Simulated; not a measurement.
# H3MgKInY, a composed functional: a self-consistent calculation at fixed positions

Program: an electronic-structure code (development build), plane waves with its own PAW datasets. The cell is a stack of two films. It was generated, and needn't be a real material.

## Input

Lengths are in Å, energies in eV and positions fractional. Keys for the starting density, mixing and convergence are left out.

```yaml
crystal:
  lattice:
    - [3.911755, 0.035403, 0.059276]
    - [-0.035403, -4.02078, -0.00653]
    - [0.134667, 0.014836, 9.073356]
  atoms:
    - { symbol: H, position: [0.279427, 0.846901, 0.381605] }
    - { symbol: H, position: [0.321283, 0.359561, 0.129029] }
    - { symbol: H, position: [0.754429, 0.949943, 0.126734] }
    - { symbol: Mg, position: [0.28219, 0.924004, 0.117893] }
    - { symbol: K, position: [0.764418, 0.385884, 0.363726] }
    - { symbol: In, position: [0.671991, 0.296907, 0.863437] }
    - { symbol: "Y", position: [0.22257, 0.727673, 0.657865] }
kpoints:
  mp_grid: { grid: [5, 5, 2], shift: [0.0, 0.5, 0.5] }
magnetization:
  spin_polarized: false
scf:
  occupations: { method: fermi_dirac }
  lower_state_search: "off"
hamiltonian:
  pseudopotentials: { kind: paw }
  xc: { exchange: { pbe: 0.56, slater: 0.44 }, correlation: pbesol }
basis:
  ecutwfc: 420
```

## Result

- Free energy: -12782.7662 eV per cell, -1826.1095 eV per atom (its zero depends on the PAW datasets)
- Energy extrapolated to zero smearing: -12782.7251 eV per cell
- Valence electrons: 46
- k-points at the start of the run: 25
- Spin: not polarised

Electrons near each atom are the smooth valence density's integral over a sphere (radii in Å: H 0.66, Mg 1.40, K 1.40, In 1.40, Y 1.40). The spheres may overlap, only waves up to 11 Å⁻¹ are summed, and the values aren't ionic charges.

| Atom | Electrons |
|---|---|
| H 1 | 0.59 |
| H 2 | 0.64 |
| H 3 | 0.63 |
| Mg 4 | 8.94 |
| K 5 | 7.87 |
| In 6 | 11.37 |
| Y 7 | 8.75 |

Long-wave Fourier components of the smooth valence density, as its integral over the cell times exp(-iG·r), in electrons:

| h k l | d, Å | Re | Im |
|---|---|---|---|
| 0 0 1 | 9.070 | 4.72 | 2.78 |
| 0 0 2 | 4.535 | -4.83 | 0.47 |
| 0 1 0 | 4.020 | -0.56 | -2.39 |
| 1 0 0 | 3.910 | -4.75 | -0.73 |
| 0 1 -1 | 3.679 | 5.80 | -0.14 |
| 0 1 1 | 3.671 | 7.29 | -8.99 |
| 1 0 1 | 3.630 | -6.70 | -1.50 |
| 1 0 -1 | 3.552 | -2.93 | 0.92 |
| 0 0 3 | 3.023 | -1.94 | -5.07 |
| 0 1 -2 | 3.013 | -15.5 | 11.2 |
| 1 0 2 | 3.006 | -22.2 | -2.58 |
| 0 1 2 | 3.004 | 19.1 | -11.5 |
| 1 0 -2 | 2.918 | 21.7 | 1.89 |
| 1 -1 0 | 2.828 | -17.3 | -13.3 |

This state isn't known to be the ground state.
